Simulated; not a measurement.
# HfP, a composed functional: a self-consistent calculation at fixed positions

Program: an electronic-structure code (development build), plane waves with its own PAW datasets. The cell is a known structure type with other elements put in, then strained and with its atoms displaced. It was generated, and needn't be a real material.

## Input

Lengths are in Å, energies in eV and positions fractional. Keys for the starting density, mixing and convergence are left out.

```yaml
crystal:
  lattice:
    - [-0.018639, 2.687876, 2.678589]
    - [2.669115, -0.021834, 2.681784]
    - [2.65378, 2.675736, -0.0065]
  atoms:
    - { symbol: Hf, position: [0.992509, 8.5e-05, 0.986249] }
    - { symbol: P, position: [0.484739, 0.511524, 0.492385] }
kpoints:
  mp_grid: { grid: [4, 4, 4], shift: [0, 0, 0] }
magnetization:
  spin_polarized: false
scf:
  occupations: { method: fermi_dirac, width: 0.0256 }
hamiltonian:
  pseudopotentials: { kind: paw }
  xc:
    exchange: pbe
    correlation: pbe
    exx: { coeff: 0.3, omega: 0.137 }
basis:
  ecutwfc: 420
```

## Result

The hybrid ran on the mesh above. Its free energy and density were then corrected to a 6×6×6 mesh, by adding the change that a PBE run showed between the two meshes.

- Free energy: -16480.5169 eV per cell, -8240.2585 eV per atom (its zero depends on the PAW datasets)
- Valence electrons: 31
- k-points at the start of the run: 36
- Spin: not polarised

Electrons near each atom are the smooth valence density's integral over a sphere (radii in Å: Hf 1.40, P 1.39). The spheres may overlap, only waves up to 11 Å⁻¹ are summed, and the values aren't ionic charges.

| Atom | Electrons |
|---|---|
| Hf 1 | 23.84 |
| P 2 | 4.84 |

Long-wave Fourier components of the smooth valence density, as the integral over the cell of the density times exp(-iG·r), in electrons:

| h k l | d, Å | Re | Im |
|---|---|---|---|
| 0 1 0 | 3.113 | 15.7 | 0.14 |
| 1 0 0 | 3.108 | 15.7 | 0.64 |
| 0 0 1 | 3.089 | 15.6 | 1.43 |
| 1 1 1 | 3.079 | 15.5 | 2.20 |
| 1 0 1 | 2.692 | 17.2 | 2.32 |
| 1 1 0 | 2.683 | 17.3 | 0.77 |
| 0 1 1 | 2.671 | 17.2 | 1.33 |
| 1 -1 0 | 1.908 | 11.6 | 0.58 |
| 0 1 -1 | 1.904 | 11.6 | -1.02 |
| 2 1 1 | 1.897 | 11.4 | 2.06 |
| 1 0 -1 | 1.894 | 11.5 | -0.43 |
| 1 2 1 | 1.892 | 11.4 | 1.49 |
| 1 1 2 | 1.884 | 11.2 | 2.46 |
| 1 -1 1 | 1.629 | 9.21 | 1.25 |

This state isn't known to be the ground state.
